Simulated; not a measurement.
# CaF4, r2SCAN: a self-consistent calculation at fixed positions

Program: an electronic-structure code (development build), plane waves with its own PAW datasets. The system is an isolated atom, molecule or cluster in a periodic box.

## Input

Lengths are in Å, energies in eV and positions fractional. Keys for the starting density, mixing and convergence are left out.

```yaml
crystal:
  lattice:
    - [9.877323, 0.0, 0.0]
    - [0.0, 9.877323, 0.0]
    - [0.0, 0.0, 9.877323]
  atoms:
    - { symbol: Ca, position: [0.5, 0.5, 0.5] }
    - { symbol: F, position: [0.630199648, 0.630199648, 0.630199648] }
    - { symbol: F, position: [0.630199648, 0.369800352, 0.369800352] }
    - { symbol: F, position: [0.369800352, 0.630199648, 0.369800352] }
    - { symbol: F, position: [0.369800352, 0.369800352, 0.630199648] }
kpoints:
  mp_grid: { grid: [1, 1, 1], shift: [0.0, 0.0, 0.0] }
magnetization:
  spin_polarized: false
scf:
  occupations: { method: fermi_dirac, width: 0.0898 }
  lower_state_search: "off"
hamiltonian:
  pseudopotentials: { kind: paw }
  xc: r2scan
basis:
  ecutwfc: 500
```

## Result

- Free energy: -5056.7673 eV per cell, -1011.3535 eV per atom (its zero depends on the PAW datasets)
- Energy extrapolated to zero smearing: -5056.5028 eV per cell
- Valence electrons: 38
- k-points at the start of the run: 1
- Spin: not polarised

Electrons near each atom are the smooth valence density's integral over a sphere (radii in Å: Ca 1.40, F 0.96). The spheres may overlap, only waves up to 11 Å⁻¹ are summed, and the values aren't ionic charges.

| Atom | Electrons |
|---|---|
| Ca 1 | 8.47 |
| F 2 | 6.51 |
| F 3 | 6.51 |
| F 4 | 6.51 |
| F 5 | 6.51 |

Long-wave Fourier components of the smooth valence density, as its integral over the cell times exp(-iG·r), in electrons:

| h k l | d, Å | Re | Im |
|---|---|---|---|
| 0 0 1 | 9.877 | -27.8 | 0.00 |
| 0 1 0 | 9.877 | -27.8 | 0.00 |
| 1 0 0 | 9.877 | -27.8 | 0.00 |
| 0 1 1 | 6.984 | 20.9 | 0.00 |
| 0 1 -1 | 6.984 | 20.9 | 0.00 |
| 1 0 1 | 6.984 | 20.9 | 0.00 |
| 1 0 -1 | 6.984 | 20.9 | 0.00 |
| 1 1 0 | 6.984 | 20.9 | 0.00 |
| 1 -1 0 | 6.984 | 20.9 | 0.00 |
| 1 1 1 | 5.703 | -16.3 | -10.4 |
| 1 1 -1 | 5.703 | -16.3 | 10.4 |
| 1 -1 1 | 5.703 | -16.3 | 10.4 |
| 1 -1 -1 | 5.703 | -16.3 | -10.4 |
| 0 0 2 | 4.939 | 5.71 | 0.00 |

This state isn't known to be the ground state.
